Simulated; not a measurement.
# O8Lu2V2, BLYP with spin-orbit coupling: a self-consistent calculation at fixed positions

Program: an electronic-structure code (development build), plane waves with its own PAW datasets. The cell is strained, with displaced atoms. It was generated, and needn't be a real material.

## Input

Lengths are in Å, energies in eV and positions fractional. Keys for the starting density, mixing and convergence are left out.

```yaml
crystal:
  lattice:
    - [-3.46434763, 3.45632652, 3.04801018]
    - [3.48071006, -3.45486337, 3.0648832]
    - [3.45093886, 3.4414546, -3.04635321]
  atoms:
    - { symbol: O, position: [0.54460624, 0.35041379, 0.19542249] }
    - { symbol: O, position: [0.1041732, 0.41849425, 0.31392976] }
    - { symbol: O, position: [0.15634788, 0.35025718, 0.81020462] }
    - { symbol: O, position: [0.09785256, 0.78751085, 0.69181062] }
    - { symbol: O, position: [0.20878819, 0.90441056, 0.31238584] }
    - { symbol: O, position: [0.65276419, 0.46572698, 0.81163259] }
    - { symbol: O, position: [0.59227506, 0.9029668, 0.68677357] }
    - { symbol: O, position: [0.65184253, 0.83850557, 0.19146397] }
    - { symbol: Lu, position: [0.00116985, 0.00229039, 0.99917589] }
    - { symbol: Lu, position: [0.75191064, 0.255874, 0.50117497] }
    - { symbol: V, position: [0.50230677, 0.50634449, 0.99855416] }
    - { symbol: V, position: [0.24381581, 0.75000536, 0.49402339] }
kpoints:
  mp_grid: { grid: [4, 4, 4], shift: [0.0, 0.5, 0.0] }
magnetization:
  noncollinear: true
  spin_orbit: true
scf:
  occupations: { method: gaussian, width: 0.2426 }
hamiltonian:
  pseudopotentials: { kind: paw_fr }
  xc: blyp
basis:
  ecutwfc: 420
```

## Result

- Free energy: -39954.0110 eV per cell, -3329.5009 eV per atom (its zero depends on the PAW datasets)
- Energy extrapolated to zero smearing: -39954.0110 eV per cell
- Valence electrons: 124
- k-points at the start of the run: 32
- Spin: spinor wavefunctions, with every site's spin moment under 0.01 μB

Electrons near each atom are the smooth valence density's integral over a sphere (radii in Å: O 0.95, Lu 1.40, V 1.40). The spheres may overlap, only waves up to 11 Å⁻¹ are summed, and the values aren't ionic charges.

| Atom | Electrons |
|---|---|
| O 1 | 5.84 |
| O 2 | 5.92 |
| O 3 | 5.87 |
| O 4 | 5.88 |
| O 5 | 5.92 |
| O 6 | 5.90 |
| O 7 | 5.85 |
| O 8 | 5.91 |
| Lu 9 | 22.93 |
| Lu 10 | 22.96 |
| V 11 | 16.52 |
| V 12 | 16.73 |

Long-wave Fourier components of the smooth valence density, as its integral over the cell times exp(-iG·r), in electrons:

| h k l | d, Å | Re | Im |
|---|---|---|---|
| 1 -1 0 | 4.899 | -0.05 | -0.67 |
| 0 0 1 | 4.880 | -0.41 | -0.05 |
| 0 1 0 | 4.597 | 6.24 | -6.76 |
| 1 0 0 | 4.576 | 8.11 | 7.51 |
| 0 1 -1 | 4.574 | 7.43 | 7.34 |
| 1 0 -1 | 4.573 | 7.34 | -7.49 |
| 1 -1 -1 | 3.466 | 60.4 | 0.85 |
| 1 -1 1 | 3.449 | 59.6 | 1.33 |
| 1 1 -1 | 3.056 | -0.09 | -0.33 |
| 1 -2 0 | 2.771 | 3.88 | -3.49 |
| 0 1 1 | 2.765 | 3.85 | 3.09 |
| 1 -2 1 | 2.762 | 2.00 | 1.70 |
| 2 -1 -1 | 2.761 | 3.16 | 3.08 |
| 2 -1 0 | 2.757 | 2.57 | -2.80 |

This state isn't known to be the ground state.
